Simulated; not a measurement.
# Br3Be2, PBE: a self-consistent calculation at fixed positions

Program: an electronic-structure code (development build), plane waves with its own PAW datasets. The cell is a crystal's, with a point defect. It was generated, and needn't be a real material.

## Input

Lengths are in Å, energies in eV and positions fractional. Keys for the starting density, mixing and convergence are left out.

```yaml
crystal:
  lattice:
    - [-0.093951, 0.057719, 5.637604]
    - [5.635285, 0.006308, -0.094392]
    - [2.870511, 5.290597, -2.811824]
  atoms:
    - { symbol: Br, position: [0.090414, 0.116373, 0.224829] }
    - { symbol: Br, position: [0.904297, 0.901137, 0.757864] }
    - { symbol: Br, position: [0.389175, 0.342485, 0.786767] }
    - { symbol: Be, position: [0.255932, 0.029246, 0.998236] }
    - { symbol: Be, position: [0.732274, 0.027748, 0.000689] }
kpoints:
  mp_grid: { grid: [4, 4, 4], shift: [0.5, 0.5, 0.0] }
magnetization:
  spin_polarized: false
scf:
  occupations: { method: fermi_dirac }
  lower_state_search: "off"
hamiltonian:
  pseudopotentials: { kind: paw }
  xc: pbe
basis:
  ecutwfc: 420
```

## Result

- Free energy: -8537.0005 eV per cell, -1707.4001 eV per atom (its zero depends on the PAW datasets)
- Energy extrapolated to zero smearing: -8536.9378 eV per cell
- Valence electrons: 25
- k-points at the start of the run: 32
- Spin: not polarised

Electrons near each atom are the smooth valence density's integral over a sphere (radii in Å: Br 1.40, Be 1.31). The spheres may overlap, only waves up to 11 Å⁻¹ are summed, and the values aren't ionic charges.

| Atom | Electrons |
|---|---|
| Br 1 | 6.13 |
| Br 2 | 6.05 |
| Br 3 | 6.19 |
| Be 4 | 1.89 |
| Be 5 | 1.79 |

Long-wave Fourier components of the smooth valence density, as its integral over the cell times exp(-iG·r), in electrons:

| h k l | d, Å | Re | Im |
|---|---|---|---|
| 0 0 1 | 5.316 | 4.79 | 5.16 |
| 1 0 0 | 5.021 | 4.42 | -3.08 |
| 0 1 1 | 4.983 | 0.25 | -3.97 |
| 0 1 0 | 4.972 | 7.36 | -5.01 |
| 1 0 -1 | 4.937 | 2.14 | 2.69 |
| 1 -1 -1 | 4.052 | -0.33 | -4.32 |
| 1 1 0 | 3.919 | 1.92 | 4.00 |
| 1 -1 0 | 3.242 | 9.46 | -0.55 |
| 1 -1 -2 | 3.203 | -9.69 | -0.34 |
| 1 1 1 | 3.179 | -8.98 | 0.25 |
| 1 1 -1 | 3.130 | 8.70 | 0.54 |
| 1 0 1 | 3.028 | -1.39 | -2.80 |
| 0 1 2 | 3.003 | -1.84 | 0.90 |
| 0 1 -1 | 2.996 | 2.11 | 0.26 |

This state isn't known to be the ground state.
